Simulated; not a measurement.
# MnHfF6, a composed functional: a self-consistent calculation at fixed positions

Program: an electronic-structure code (development build), plane waves with its own PAW datasets. The cell is a known structure type with other elements put in, then strained and with its atoms displaced. It was generated, and needn't be a real material.

## Input

Lengths are in Å, energies in eV and positions fractional. Keys for the starting density, mixing and convergence are left out.

```yaml
crystal:
  lattice:
    - [5.417227, -0.011954, -0.001965]
    - [-2.718966, 4.656001, 0.024736]
    - [0.00515, -3.075566, 4.828693]
  atoms:
    - { symbol: Mn, position: [0.507615, 0.012087, 0.498074] }
    - { symbol: Hf, position: [0.00324, 0.003471, 0.00501] }
    - { symbol: F, position: [0.348235, 0.485777, 0.249691] }
    - { symbol: F, position: [0.751925, 0.099542, 0.226822] }
    - { symbol: F, position: [0.12916, 0.890854, 0.244096] }
    - { symbol: F, position: [0.646747, 0.50935, 0.745667] }
    - { symbol: F, position: [0.2342, 0.891589, 0.763907] }
    - { symbol: F, position: [0.850453, 0.095249, 0.762155] }
kpoints:
  mp_grid: { grid: [4, 5, 4], shift: [0.5, 0.0, 0.0] }
magnetization:
  spin_polarized: false
scf:
  occupations: { method: fermi_dirac, width: 0.0253 }
  lower_state_search: "off"
hamiltonian:
  pseudopotentials: { kind: paw }
  xc: { exchange: r2scan, correlation: pbe }
basis:
  ecutwfc: 500
```

## Result

- Free energy: -24500.4280 eV per cell, -3062.5535 eV per atom (its zero depends on the PAW datasets)
- Energy extrapolated to zero smearing: -24500.4113 eV per cell
- Valence electrons: 83
- k-points at the start of the run: 40
- Spin: not polarised

Electrons near each atom are the smooth valence density's integral over a sphere (radii in Å: Mn 1.40, Hf 1.40, F 0.96). The spheres may overlap, only waves up to 11 Å⁻¹ are summed, and the values aren't ionic charges.

| Atom | Electrons |
|---|---|
| Mn 1 | 14.06 |
| Hf 2 | 24.57 |
| F 3 | 6.79 |
| F 4 | 6.81 |
| F 5 | 6.80 |
| F 6 | 6.78 |
| F 7 | 6.80 |
| F 8 | 6.80 |

Long-wave Fourier components of the smooth valence density, as its integral over the cell times exp(-iG·r), in electrons:

| h k l | d, Å | Re | Im |
|---|---|---|---|
| 0 0 1 | 4.844 | 10.9 | -0.77 |
| 1 -1 0 | 4.471 | 10.4 | -0.42 |
| 1 0 0 | 4.454 | 9.92 | 0.60 |
| 0 1 -1 | 4.416 | 11.6 | 0.81 |
| 0 1 0 | 3.935 | 38.8 | -0.81 |
| 1 -1 1 | 3.930 | 37.7 | 0.43 |
| 1 0 -1 | 3.922 | 39.1 | 0.18 |
| 1 -1 -1 | 2.880 | 19.8 | 1.40 |
| 1 0 1 | 2.874 | 21.1 | -1.08 |
| 0 1 -2 | 2.849 | 21.3 | -1.03 |
| 2 -1 0 | 2.709 | 11.8 | -1.64 |
| 1 -2 1 | 2.696 | 11.7 | 1.43 |
| 1 1 -1 | 2.685 | 12.8 | -1.56 |
| 0 1 1 | 2.476 | 6.67 | -0.38 |

This state isn't known to be the ground state.
